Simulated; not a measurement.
# SbF2H, a composed functional: a self-consistent calculation at fixed positions

Program: an electronic-structure code (development build), plane waves with its own PAW datasets. The system is an isolated atom, molecule or cluster in a periodic box.

## Input

Lengths are in Å, energies in eV and positions fractional. Keys for the starting density, mixing and convergence are left out.

```yaml
crystal:
  lattice:
    - [13.8603, 0.0, 0.0]
    - [0.0, 12.109465, 0.0]
    - [0.0, 0.0, 13.909029]
  atoms:
    - { symbol: Sb, position: [0.493986422, 0.48873257, 0.51566137] }
    - { symbol: F, position: [0.605834371, 0.49863946, 0.607215312] }
    - { symbol: F, position: [0.515227784, 0.548844346, 0.392784688] }
    - { symbol: H, position: [0.394165629, 0.451155654, 0.556182502] }
kpoints:
  mp_grid: { grid: [1, 1, 1], shift: [0.0, 0.0, 0.0] }
magnetization:
  spin_polarized: false
scf:
  occupations: { method: fermi_dirac }
  lower_state_search: "off"
hamiltonian:
  pseudopotentials: { kind: paw }
  xc: { exchange: r2scan, correlation: pbesol }
basis:
  ecutwfc: 500
```

## Result

- Free energy: -8142.6633 eV per cell, -2035.6658 eV per atom (its zero depends on the PAW datasets)
- Energy extrapolated to zero smearing: -8142.5758 eV per cell
- Valence electrons: 30
- k-points at the start of the run: 1
- Spin: not polarised

Electrons near each atom are the smooth valence density's integral over a sphere (radii in Å: Sb 1.40, F 0.96, H 0.66). The spheres may overlap, only waves up to 11 Å⁻¹ are summed, and the values aren't ionic charges.

| Atom | Electrons |
|---|---|
| Sb 1 | 13.39 |
| F 2 | 6.69 |
| F 3 | 6.75 |
| H 4 | 0.76 |

Long-wave Fourier components of the smooth valence density, as its integral over the cell times exp(-iG·r), in electrons:

| h k l | d, Å | Re | Im |
|---|---|---|---|
| 0 0 1 | 13.909 | -26.1 | 1.73 |
| 1 0 0 | 13.860 | -27.5 | 4.04 |
| 0 1 0 | 12.110 | -28.7 | 0.70 |
| 1 0 1 | 9.818 | 22.0 | -3.58 |
| 1 0 -1 | 9.818 | 26.1 | -2.25 |
| 0 1 1 | 9.133 | 26.6 | -2.13 |
| 0 1 -1 | 9.133 | 23.4 | 1.60 |
| 1 1 0 | 9.119 | 26.0 | -4.73 |
| 1 -1 0 | 9.119 | 26.7 | -3.18 |
| 1 1 1 | 7.626 | -22.2 | 4.10 |
| 1 1 -1 | 7.626 | -23.3 | 2.31 |
| 1 -1 1 | 7.626 | -19.9 | 3.27 |
| 1 -1 -1 | 7.626 | -26.9 | 1.77 |
| 0 0 2 | 6.955 | 16.4 | -3.14 |

This state isn't known to be the ground state.
